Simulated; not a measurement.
# In6FeSb2, a composed functional: a self-consistent calculation at fixed positions

Program: an electronic-structure code (development build), plane waves with its own PAW datasets. The cell is a known structure type with other elements put in, at an estimated volume. It was generated, and needn't be a real material.

## Input

Lengths are in Å, energies in eV and positions fractional. Keys for the starting density, mixing and convergence are left out.

```yaml
crystal:
  lattice:
    - [8.060406, 0.0, 0.0]
    - [-4.030203, 6.980521, 0.0]
    - [0.0, 0.0, 4.142839]
  atoms:
    - { symbol: In, position: [0.236, 0.0, 0.0] }
    - { symbol: In, position: [0.764, 0.764, 0.0] }
    - { symbol: In, position: [0.0, 0.236, 0.0] }
    - { symbol: In, position: [0.597, 0.0, 0.5] }
    - { symbol: In, position: [0.403, 0.403, 0.5] }
    - { symbol: In, position: [0.0, 0.597, 0.5] }
    - { symbol: Fe, position: [0.0, 0.0, 0.5] }
    - { symbol: Sb, position: [0.3333, 0.6667, 0.0] }
    - { symbol: Sb, position: [0.6667, 0.3333, 0.0] }
kpoints:
  mp_grid: { grid: [3, 3, 4], shift: [0.0, 0.0, 0.5] }
magnetization:
  spin_polarized: false
scf:
  occupations: { method: gaussian, width: 0.017 }
  lower_state_search: "off"
hamiltonian:
  pseudopotentials: { kind: paw }
  xc: { exchange: { rpw86: 0.71, slater: 0.29 }, correlation: lyp }
basis:
  ecutwfc: 420
```

## Result

- Free energy: -50814.0410 eV per cell, -5646.0046 eV per atom (its zero depends on the PAW datasets)
- Energy extrapolated to zero smearing: -50814.0398 eV per cell
- Valence electrons: 124
- k-points at the start of the run: 8
- Spin: not polarised

Electrons near each atom are the smooth valence density's integral over a sphere (radii in Å: In 1.40, Fe 1.40, Sb 1.40). The spheres may overlap, only waves up to 11 Å⁻¹ are summed, and the values aren't ionic charges.

| Atom | Electrons |
|---|---|
| In 1 | 11.44 |
| In 2 | 11.44 |
| In 3 | 11.44 |
| In 4 | 11.38 |
| In 5 | 11.38 |
| In 6 | 11.38 |
| Fe 7 | 15.39 |
| Sb 8 | 13.10 |
| Sb 9 | 13.10 |

Long-wave Fourier components of the smooth valence density, as its integral over the cell times exp(-iG·r), in electrons:

| h k l | d, Å | Re | Im |
|---|---|---|---|
| 0 1 0 | 6.981 | 7.82 | 0.00 |
| 1 0 0 | 6.981 | 7.82 | 0.00 |
| 1 -1 0 | 6.981 | 7.81 | 0.00 |
| 0 0 1 | 4.143 | 8.69 | 0.00 |
| 1 1 0 | 4.030 | 15.4 | 2.43 |
| 1 -2 0 | 4.030 | 15.4 | 2.43 |
| 2 -1 0 | 4.030 | 15.4 | -2.43 |
| 0 1 1 | 3.563 | -6.98 | 0.00 |
| 0 1 -1 | 3.563 | -6.98 | 0.00 |
| 1 0 1 | 3.563 | -6.98 | 0.00 |
| 1 0 -1 | 3.563 | -6.98 | 0.00 |
| 1 -1 1 | 3.563 | -6.99 | 0.00 |
| 1 -1 -1 | 3.563 | -6.99 | 0.00 |
| 0 2 0 | 3.490 | 8.54 | 0.00 |

This state isn't known to be the ground state.
